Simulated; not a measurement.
# As2SrIr2, PBE: a self-consistent calculation at fixed positions

Program: an electronic-structure code (development build), plane waves with its own PAW datasets. The cell is a known structure type with other elements put in, then strained and with its atoms displaced. It was generated, and needn't be a real material.

## Input

Lengths are in Å, energies in eV and positions fractional. Keys for the starting density, mixing and convergence are left out.

```yaml
crystal:
  lattice:
    - [0.060882, 3.968542, -0.020539]
    - [4.069655, 0.060882, -0.02397]
    - [2.101945, 2.046138, -6.400117]
  atoms:
    - { symbol: As, position: [0.334256, 0.345138, 0.294712] }
    - { symbol: As, position: [0.644332, 0.641105, 0.691564] }
    - { symbol: Sr, position: [0.996684, 0.957334, 0.007238] }
    - { symbol: Ir, position: [0.771656, 0.247572, 0.501156] }
    - { symbol: Ir, position: [0.245626, 0.713092, 0.516644] }
kpoints:
  mp_grid: { grid: [5, 5, 3], shift: [0.5, 0.5, 0.5] }
magnetization:
  spin_polarized: false
scf:
  occupations: { method: fermi_dirac }
  lower_state_search: "off"
hamiltonian:
  pseudopotentials: { kind: paw }
  xc: pbe
basis:
  ecutwfc: 420
```

## Result

- Free energy: -37128.8813 eV per cell, -7425.7763 eV per atom (its zero depends on the PAW datasets)
- Energy extrapolated to zero smearing: -37128.8464 eV per cell
- Valence electrons: 74
- k-points at the start of the run: 38
- Spin: not polarised

Electrons near each atom are the smooth valence density's integral over a sphere (radii in Å: As 1.40, Sr 1.40, Ir 1.40). The spheres may overlap, only waves up to 11 Å⁻¹ are summed, and the values aren't ionic charges.

| Atom | Electrons |
|---|---|
| As 1 | 14.66 |
| As 2 | 14.97 |
| Sr 3 | 8.01 |
| Ir 4 | 16.42 |
| Ir 5 | 16.42 |

Long-wave Fourier components of the smooth valence density, as its integral over the cell times exp(-iG·r), in electrons:

| h k l | d, Å | Re | Im |
|---|---|---|---|
| 0 0 1 | 6.377 | -30.4 | 0.94 |
| 0 1 1 | 3.889 | -5.92 | 0.29 |
| 0 1 0 | 3.863 | -10.8 | 0.66 |
| 1 0 1 | 3.799 | -8.82 | -1.57 |
| 1 0 0 | 3.777 | -5.10 | -0.84 |
| 0 0 2 | 3.189 | 8.95 | -4.23 |
| 0 1 2 | 2.956 | 23.1 | 3.26 |
| 0 1 -1 | 2.923 | 25.9 | 1.92 |
| 1 0 2 | 2.915 | 22.5 | 2.58 |
| 1 0 -1 | 2.886 | 20.6 | 0.73 |
| 1 1 1 | 2.884 | 4.61 | 3.83 |
| 1 -1 0 | 2.798 | 4.96 | 2.75 |
| 1 1 2 | 2.643 | 15.6 | -1.10 |
| 1 1 0 | 2.613 | 14.6 | 1.56 |

This state isn't known to be the ground state.
